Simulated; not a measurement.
# Mo2As4, ωPBEh: a self-consistent calculation at fixed positions

Program: an electronic-structure code (development build), plane waves with its own PAW datasets. The cell matches entry 1528382 of the Crystallography Open Database, at 1.036 times its volume per atom.

## Input

Lengths are in Å, energies in eV and positions fractional. Keys for the starting density, mixing and convergence are left out.

```yaml
crystal:
  lattice:
    - [4.58705405, 1.66949138, 0.0]
    - [4.58705405, -1.66949138, 0.0]
    - [3.8276176, 0.0, -6.80679967]
  atoms:
    - { symbol: Mo, position: [0.8452, 0.8452, 0.7018], spin: 2.0 }
    - { symbol: Mo, position: [0.1548, 0.1548, 0.2982], spin: -2.0 }
    - { symbol: As, position: [0.1665, 0.1215, 0.9688], spin: 0.0 }
    - { symbol: As, position: [0.8785, 0.8335, 0.0312], spin: 0.0 }
    - { symbol: As, position: [0.5933, 0.6021, 0.6067], spin: 0.0 }
    - { symbol: As, position: [0.3979, 0.4067, 0.3933], spin: 0.0 }
kpoints:
  mp_grid: { grid: [4, 4, 2], shift: [0, 0, 0] }
magnetization:
  spin_polarized: true
scf:
  occupations: { method: fermi_dirac, width: 0.0122 }
hamiltonian:
  pseudopotentials: { kind: paw }
  xc: wpbeh
basis:
  ecutwfc: 420
```

## Result

The hybrid ran on the mesh above. Its free energy and density were then corrected to a 6×6×3 mesh, by adding the change that a PBE run showed between the two meshes.

- Free energy: -29342.2974 eV per cell, -4890.3829 eV per atom (its zero depends on the PAW datasets)
- Valence electrons: 88
- k-points at the start of the run: 20
- Spin: collinear
- Total spin moment of the cell: about -0.1 μB

Electrons near each atom are the smooth valence density's integral over a sphere (radii in Å: Mo 1.40, As 1.40). The spheres may overlap, only waves up to 11 Å⁻¹ are summed, and the values aren't ionic charges. The spin moments are the program's own, from other spheres that don't overlap.

| Atom | Electrons | Spin moment, μB |
|---|---|---|
| Mo 1 | 12.74 | 0.02 |
| Mo 2 | 12.74 | 0.02 |
| As 3 | 14.25 | 0.00 |
| As 4 | 14.25 | 0.00 |
| As 5 | 14.16 | 0.00 |
| As 6 | 14.16 | 0.00 |

Long-wave Fourier components of the smooth valence density, as the integral over the cell of the density times exp(-iG·r), in electrons:

| h k l | d, Å | Re | Im |
|---|---|---|---|
| 0 0 1 | 6.807 | -1.95 | 0.00 |
| 1 1 1 | 4.559 | -9.65 | 0.00 |
| 1 1 0 | 3.998 | -4.83 | 0.00 |
| 1 1 2 | 3.607 | -0.28 | 0.00 |
| 0 0 2 | 3.403 | 10.5 | 0.00 |
| 0 1 0 | 3.081 | 4.76 | 2.23 |
| 1 0 0 | 3.081 | 4.76 | -2.23 |
| 0 1 1 | 3.030 | 5.97 | 2.00 |
| 1 0 1 | 3.030 | 5.97 | -2.00 |
| 1 1 -1 | 2.885 | -10.1 | 0.00 |
| 0 1 -1 | 2.627 | 34.6 | 0.65 |
| 1 0 -1 | 2.627 | 34.6 | -0.65 |
| 1 1 3 | 2.593 | 27.9 | 0.00 |
| 0 1 2 | 2.535 | 21.9 | 2.01 |

This state isn't known to be the ground state. The atoms' spin moments are those before the correction to the finer mesh.
